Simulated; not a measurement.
# Zr2F12Cs4, PBE: a self-consistent calculation at fixed positions

Program: an electronic-structure code (development build), plane waves with its own PAW datasets. The cell is a slab in vacuum. It was generated, and needn't be a real material.

## Input

Lengths are in Å, energies in eV and positions fractional. Keys for the starting density, mixing and convergence are left out.

```yaml
crystal:
  lattice:
    - [4.794417, 0.0, 0.0]
    - [0.009357, -6.071493, 0.0]
    - [0.0, 0.0, 21.205884]
  atoms:
    - { symbol: Zr, position: [0.019471, 0.780427, 0.124978] }
    - { symbol: Zr, position: [0.010428, 0.343119, 0.381014] }
    - { symbol: F, position: [0.252182, 0.536831, 0.08186] }
    - { symbol: F, position: [0.216368, 0.05469, 0.34222] }
    - { symbol: F, position: [0.238946, 0.765385, 0.214896] }
    - { symbol: F, position: [0.245354, 0.357853, 0.470738] }
    - { symbol: F, position: [0.203196, 0.013793, 0.083414] }
    - { symbol: F, position: [0.207272, 0.570822, 0.340096] }
    - { symbol: F, position: [0.829343, 0.055486, 0.16306] }
    - { symbol: F, position: [0.803905, 0.596138, 0.420419] }
    - { symbol: F, position: [0.842338, 0.56118, 0.1698] }
    - { symbol: F, position: [0.833838, 0.105769, 0.424396] }
    - { symbol: F, position: [0.80256, 0.755376, 0.05234] }
    - { symbol: F, position: [0.814351, 0.301284, 0.304996] }
    - { symbol: Cs, position: [0.710351, 0.253446, 0.041727] }
    - { symbol: Cs, position: [0.718799, 0.815637, 0.295389] }
    - { symbol: Cs, position: [0.38432, 0.303132, 0.215973] }
    - { symbol: Cs, position: [0.337241, 0.841861, 0.472917] }
kpoints:
  mp_grid: { grid: [4, 3, 1], shift: [0.0, 0.5, 0.0] }
magnetization:
  spin_polarized: false
scf:
  occupations: { method: fermi_dirac }
  lower_state_search: "off"
hamiltonian:
  pseudopotentials: { kind: paw }
  xc: pbe
basis:
  ecutwfc: 420
```

## Result

- Free energy: -40775.9929 eV per cell, -2265.3329 eV per atom (its zero depends on the PAW datasets)
- Energy extrapolated to zero smearing: -40775.9929 eV per cell
- Valence electrons: 144
- k-points at the start of the run: 7
- Spin: not polarised

Electrons near each atom are the smooth valence density's integral over a sphere (radii in Å: Zr 1.40, F 0.96, Cs 1.40). The spheres may overlap, only waves up to 11 Å⁻¹ are summed, and the values aren't ionic charges.

| Atom | Electrons |
|---|---|
| Zr 1 | 11.06 |
| Zr 2 | 10.85 |
| F 3 | 6.72 |
| F 4 | 6.70 |
| F 5 | 6.71 |
| F 6 | 6.68 |
| F 7 | 6.79 |
| F 8 | 6.79 |
| F 9 | 6.73 |
| F 10 | 6.73 |
| F 11 | 6.81 |
| F 12 | 6.77 |
| F 13 | 6.78 |
| F 14 | 6.79 |
| Cs 15 | 6.70 |
| Cs 16 | 6.73 |
| Cs 17 | 6.73 |
| Cs 18 | 6.69 |

Long-wave Fourier components of the smooth valence density, as its integral over the cell times exp(-iG·r), in electrons:

| h k l | d, Å | Re | Im |
|---|---|---|---|
| 0 0 1 | 21.206 | -3.04 | -91.3 |
| 0 0 2 | 10.603 | 3.88 | -0.53 |
| 0 0 3 | 7.069 | -2.80 | -42.8 |
| 0 1 0 | 6.072 | -4.70 | 3.43 |
| 0 1 1 | 5.837 | 8.89 | 16.9 |
| 0 1 -1 | 5.837 | 2.63 | 10.5 |
| 0 0 4 | 5.301 | -17.8 | -2.26 |
| 0 1 2 | 5.269 | 19.1 | -8.69 |
| 0 1 -2 | 5.269 | -19.0 | 5.23 |
| 1 0 0 | 4.794 | 29.4 | -2.67 |
| 1 0 1 | 4.676 | -0.51 | -13.9 |
| 1 0 -1 | 4.676 | 0.83 | 27.8 |
| 0 1 3 | 4.606 | -2.11 | -9.81 |
| 0 1 -3 | 4.606 | -3.41 | -13.0 |

This state isn't known to be the ground state.
